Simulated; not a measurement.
# Ce4Rh4As4, PBE: a self-consistent calculation at fixed positions

Program: an electronic-structure code (development build), plane waves with its own PAW datasets. The cell is a known structure type with other elements put in, then strained and with its atoms displaced. It was generated, and needn't be a real material.

## Input

Lengths are in Å, energies in eV and positions fractional. Keys for the starting density, mixing and convergence are left out.

```yaml
crystal:
  lattice:
    - [7.377715, -0.065244, -0.014604]
    - [-0.040629, 4.511457, 0.085157]
    - [-0.015474, 0.144898, 7.942081]
  atoms:
    - { symbol: Ce, position: [0.013438, 0.267963, 0.690568] }
    - { symbol: Ce, position: [0.502035, 0.752731, 0.188875] }
    - { symbol: Ce, position: [0.463729, 0.257609, 0.804413] }
    - { symbol: Ce, position: [0.015724, 0.768326, 0.283836] }
    - { symbol: Rh, position: [0.33977, 0.253027, 0.404892] }
    - { symbol: Rh, position: [0.177138, 0.719768, 0.897585] }
    - { symbol: Rh, position: [0.832883, 0.231192, 0.113611] }
    - { symbol: Rh, position: [0.681811, 0.803017, 0.58223] }
    - { symbol: As, position: [0.20548, 0.209655, 0.09598] }
    - { symbol: As, position: [0.302453, 0.738566, 0.580943] }
    - { symbol: As, position: [0.702181, 0.304144, 0.417524] }
    - { symbol: As, position: [0.824834, 0.755636, 0.922811] }
kpoints:
  mp_grid: { grid: [3, 4, 3], shift: [0.0, 0.0, 0.5] }
magnetization:
  spin_polarized: false
scf:
  occupations: { method: fermi_dirac }
  lower_state_search: "off"
hamiltonian:
  pseudopotentials: { kind: paw }
  xc: pbe
basis:
  ecutwfc: 420
```

## Result

- Free energy: -71349.7354 eV per cell, -5945.8113 eV per atom (its zero depends on the PAW datasets)
- Energy extrapolated to zero smearing: -71349.3835 eV per cell
- Valence electrons: 176
- k-points at the start of the run: 19
- Spin: not polarised

Electrons near each atom are the smooth valence density's integral over a sphere (radii in Å: Ce 1.40, Rh 1.40, As 1.40). The spheres may overlap, only waves up to 11 Å⁻¹ are summed, and the values aren't ionic charges.

| Atom | Electrons |
|---|---|
| Ce 1 | 9.32 |
| Ce 2 | 9.31 |
| Ce 3 | 9.32 |
| Ce 4 | 9.38 |
| Rh 5 | 16.21 |
| Rh 6 | 16.24 |
| Rh 7 | 16.20 |
| Rh 8 | 16.10 |
| As 9 | 14.19 |
| As 10 | 14.14 |
| As 11 | 14.13 |
| As 12 | 14.05 |

Long-wave Fourier components of the smooth valence density, as its integral over the cell times exp(-iG·r), in electrons:

| h k l | d, Å | Re | Im |
|---|---|---|---|
| 0 0 1 | 7.938 | -1.33 | -3.83 |
| 1 0 0 | 7.377 | 1.55 | -4.26 |
| 1 0 -1 | 5.413 | 22.6 | -3.30 |
| 1 0 1 | 5.394 | 30.8 | -1.75 |
| 0 1 0 | 4.509 | 1.61 | 0.21 |
| 0 1 1 | 3.984 | -24.8 | 0.10 |
| 0 0 2 | 3.969 | 18.7 | -2.89 |
| 1 -1 0 | 3.878 | 1.50 | -0.28 |
| 0 1 -1 | 3.859 | 30.2 | 4.17 |
| 1 1 0 | 3.817 | -0.03 | 4.75 |
| 2 0 0 | 3.688 | -38.3 | 6.75 |
| 1 -1 -1 | 3.531 | 6.88 | 1.37 |
| 1 0 -2 | 3.500 | -7.67 | 5.96 |
| 1 0 2 | 3.490 | 1.31 | 1.73 |

This state isn't known to be the ground state.
